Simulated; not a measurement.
# CsTeAg5S2, r2SCAN: a self-consistent calculation at fixed positions

Program: an electronic-structure code (development build), plane waves with its own PAW datasets. The cell is disordered. It was generated, and needn't be a real material.

## Input

Lengths are in Å, energies in eV and positions fractional. Keys for the starting density, mixing and convergence are left out.

```yaml
crystal:
  lattice:
    - [5.963719, 0.077414, 0.381656]
    - [0.070614, 5.909012, 0.29949]
    - [-0.431476, -0.149654, 6.191782]
  atoms:
    - { symbol: Cs, position: [0.81693, 0.410079, 0.3192] }
    - { symbol: Te, position: [0.429267, 0.074817, 0.122166] }
    - { symbol: Ag, position: [0.135077, 0.652099, 0.909727] }
    - { symbol: Ag, position: [0.62515, 0.907865, 0.517532] }
    - { symbol: Ag, position: [0.831811, 0.03764, 0.900574] }
    - { symbol: Ag, position: [0.457942, 0.296149, 0.731477] }
    - { symbol: Ag, position: [0.055085, 0.902267, 0.287047] }
    - { symbol: S, position: [0.294629, 0.638885, 0.523916] }
    - { symbol: S, position: [0.570829, 0.671343, 0.923628] }
kpoints:
  mp_grid: { grid: [3, 3, 3], shift: [0.0, 0.0, 0.5] }
magnetization:
  spin_polarized: false
scf:
  occupations: { method: fermi_dirac }
  lower_state_search: "off"
hamiltonian:
  pseudopotentials: { kind: paw }
  xc: r2scan
basis:
  ecutwfc: 500
```

## Result

- Free energy: -52510.2451 eV per cell, -5834.4717 eV per atom (its zero depends on the PAW datasets)
- Energy extrapolated to zero smearing: -52510.1887 eV per cell
- Valence electrons: 132
- k-points at the start of the run: 14
- Spin: not polarised

Electrons near each atom are the smooth valence density's integral over a sphere (radii in Å: Cs 1.40, Te 1.40, Ag 1.40, S 1.32). The spheres may overlap, only waves up to 11 Å⁻¹ are summed, and the values aren't ionic charges.

| Atom | Electrons |
|---|---|
| Cs 1 | 6.74 |
| Te 2 | 14.11 |
| Ag 3 | 17.96 |
| Ag 4 | 18.04 |
| Ag 5 | 18.03 |
| Ag 6 | 18.06 |
| Ag 7 | 18.09 |
| S 8 | 5.32 |
| S 9 | 5.22 |

Long-wave Fourier components of the smooth valence density, as its integral over the cell times exp(-iG·r), in electrons:

| h k l | d, Å | Re | Im |
|---|---|---|---|
| 0 0 1 | 6.206 | 11.9 | 8.73 |
| 1 0 0 | 5.974 | -8.34 | 1.38 |
| 0 1 0 | 5.913 | 31.0 | 11.1 |
| 0 1 1 | 4.337 | 9.20 | -19.7 |
| 1 0 -1 | 4.319 | 16.6 | 8.10 |
| 1 0 1 | 4.290 | 9.52 | -24.4 |
| 1 1 0 | 4.263 | 6.92 | 41.6 |
| 0 1 -1 | 4.227 | -9.49 | 12.2 |
| 1 -1 0 | 4.144 | -7.61 | -3.91 |
| 1 1 1 | 3.537 | -15.7 | 12.3 |
| 1 1 -1 | 3.491 | 35.9 | 11.5 |
| 1 -1 -1 | 3.483 | 9.41 | -8.42 |
| 1 -1 1 | 3.411 | -24.0 | -3.97 |
| 0 0 2 | 3.103 | 0.56 | 18.2 |

This state isn't known to be the ground state.
